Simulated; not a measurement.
# KFeS2, HSE06: a self-consistent calculation at fixed positions

Program: an electronic-structure code (development build), plane waves with its own PAW datasets. The cell is a known structure type with other elements put in, at an estimated volume. It was generated, and needn't be a real material.

## Input

Lengths are in Å, energies in eV and positions fractional. Keys for the starting density, mixing and convergence are left out.

```yaml
crystal:
  lattice:
    - [1.93051522, 3.3437471, 0.0]
    - [-1.93051522, 3.3437471, 0.0]
    - [0.0, -2.22916474, 6.84171454]
  atoms:
    - { symbol: K, position: [0.0, 0.0, 0.0] }
    - { symbol: Fe, position: [0.5, 0.5, 0.5], spin: 4.0 }
    - { symbol: S, position: [0.2352, 0.2352, 0.7056] }
    - { symbol: S, position: [0.7648, 0.7648, 0.2944] }
kpoints:
  mp_grid: { grid: [5, 5, 3], shift: [0, 0, 0] }
magnetization:
  spin_polarized: true
scf:
  occupations: { method: fermi_dirac, width: 0.0472 }
hamiltonian:
  pseudopotentials: { kind: paw }
  xc: hse06
basis:
  ecutwfc: 420
```

## Result

- Free energy: -7825.7795 eV per cell, -1956.4449 eV per atom (its zero depends on the PAW datasets)
- Energy extrapolated to zero smearing: -7825.7795 eV per cell
- Valence electrons: 37
- k-points at the start of the run: 24
- Spin: collinear
- Total spin moment of the cell: about 5.0 μB

Electrons near each atom are the smooth valence density's integral over a sphere (radii in Å: K 1.40, Fe 1.40, S 1.32). The spheres may overlap, only waves up to 11 Å⁻¹ are summed, and the values aren't ionic charges. The spin moments are the program's own, from other spheres that don't overlap.

| Atom | Electrons | Spin moment, μB |
|---|---|---|
| K 1 | 7.91 | 0.02 |
| Fe 2 | 14.72 | 4.07 |
| S 3 | 5.30 | 0.33 |
| S 4 | 5.30 | 0.33 |

Long-wave Fourier components of the smooth valence density, as the integral over the cell of the density times exp(-iG·r), in electrons:

| h k l | d, Å | Re | Im |
|---|---|---|---|
| 0 0 1 | 6.842 | -9.73 | 0.00 |
| 0 0 2 | 3.421 | 12.0 | 0.00 |
| 1 0 0 | 3.300 | -5.63 | 0.00 |
| 0 1 0 | 3.300 | -5.63 | 0.00 |
| 1 1 -1 | 3.300 | -5.63 | 0.00 |
| 0 1 -1 | 3.179 | 11.0 | 0.00 |
| 1 0 -1 | 3.179 | 11.0 | 0.00 |
| 1 1 0 | 3.179 | 11.0 | 0.00 |
| 1 0 1 | 2.801 | 19.8 | 0.00 |
| 0 1 1 | 2.801 | 19.8 | 0.00 |
| 1 1 -2 | 2.801 | 19.8 | 0.00 |
| 0 1 -2 | 2.592 | -4.13 | 0.00 |
| 1 0 -2 | 2.592 | -4.13 | 0.00 |
| 1 1 1 | 2.592 | -4.13 | 0.00 |

This state isn't known to be the ground state. A hybrid can settle in a wrong state on a partly filled d or f shell, so these values are doubtful.
